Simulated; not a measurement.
# TiRb2F6, r2SCAN: a self-consistent calculation at fixed positions

Program: an electronic-structure code (development build), plane waves with its own PAW datasets. The cell is a known structure type with other elements put in, then strained and with its atoms displaced. It was generated, and needn't be a real material.

## Input

Lengths are in Å, energies in eV and positions fractional. Keys for the starting density, mixing and convergence are left out.

```yaml
crystal:
  lattice:
    - [6.075781, 0.096973, 0.013484]
    - [-2.953909, 5.216258, 0.05486]
    - [0.01086, 0.05729, 5.048106]
  atoms:
    - { symbol: Ti, position: [0.034551, 0.025963, 0.994954] }
    - { symbol: Rb, position: [0.671122, 0.348217, 0.292627] }
    - { symbol: Rb, position: [0.324376, 0.673013, 0.716268] }
    - { symbol: F, position: [0.160293, 0.882272, 0.199725] }
    - { symbol: F, position: [0.140281, 0.301736, 0.200143] }
    - { symbol: F, position: [0.696893, 0.874865, 0.21662] }
    - { symbol: F, position: [0.858954, 0.162363, 0.792792] }
    - { symbol: F, position: [0.28496, 0.14662, 0.762534] }
    - { symbol: F, position: [0.850695, 0.707459, 0.769623] }
kpoints:
  mp_grid: { grid: [4, 4, 4], shift: [0.0, 0.0, 0.5] }
magnetization:
  spin_polarized: false
scf:
  occupations: { method: gaussian, width: 0.0202 }
  lower_state_search: "off"
hamiltonian:
  pseudopotentials: { kind: paw }
  xc: r2scan
basis:
  ecutwfc: 500
```

## Result

- Free energy: -13932.4105 eV per cell, -1548.0456 eV per atom (its zero depends on the PAW datasets)
- Energy extrapolated to zero smearing: -13932.4105 eV per cell
- Valence electrons: 72
- k-points at the start of the run: 32
- Spin: not polarised

Electrons near each atom are the smooth valence density's integral over a sphere (radii in Å: Ti 1.40, Rb 1.40, F 0.96). The spheres may overlap, only waves up to 11 Å⁻¹ are summed, and the values aren't ionic charges.

| Atom | Electrons |
|---|---|
| Ti 1 | 12.62 |
| Rb 2 | 7.44 |
| Rb 3 | 7.44 |
| F 4 | 6.79 |
| F 5 | 6.76 |
| F 6 | 6.70 |
| F 7 | 6.74 |
| F 8 | 6.78 |
| F 9 | 6.70 |

Long-wave Fourier components of the smooth valence density, as its integral over the cell times exp(-iG·r), in electrons:

| h k l | d, Å | Re | Im |
|---|---|---|---|
| 1 0 0 | 5.334 | 15.4 | -2.32 |
| 0 1 0 | 5.262 | 15.6 | -2.63 |
| 1 -1 0 | 5.189 | 14.1 | 0.13 |
| 0 0 1 | 5.047 | 14.7 | 0.91 |
| 1 0 1 | 3.694 | 14.0 | -0.82 |
| 0 1 1 | 3.685 | 9.82 | -2.54 |
| 1 0 -1 | 3.639 | 10.2 | -3.99 |
| 1 -1 -1 | 3.633 | 10.8 | 0.79 |
| 1 -1 1 | 3.603 | 10.4 | 1.90 |
| 0 1 -1 | 3.601 | 13.5 | -1.04 |
| 1 1 0 | 3.080 | 5.60 | -5.24 |
| 2 -1 0 | 3.037 | 5.54 | -2.27 |
| 1 -2 0 | 2.997 | 5.77 | 1.02 |
| 2 0 0 | 2.667 | -12.7 | -3.60 |

This state isn't known to be the ground state.
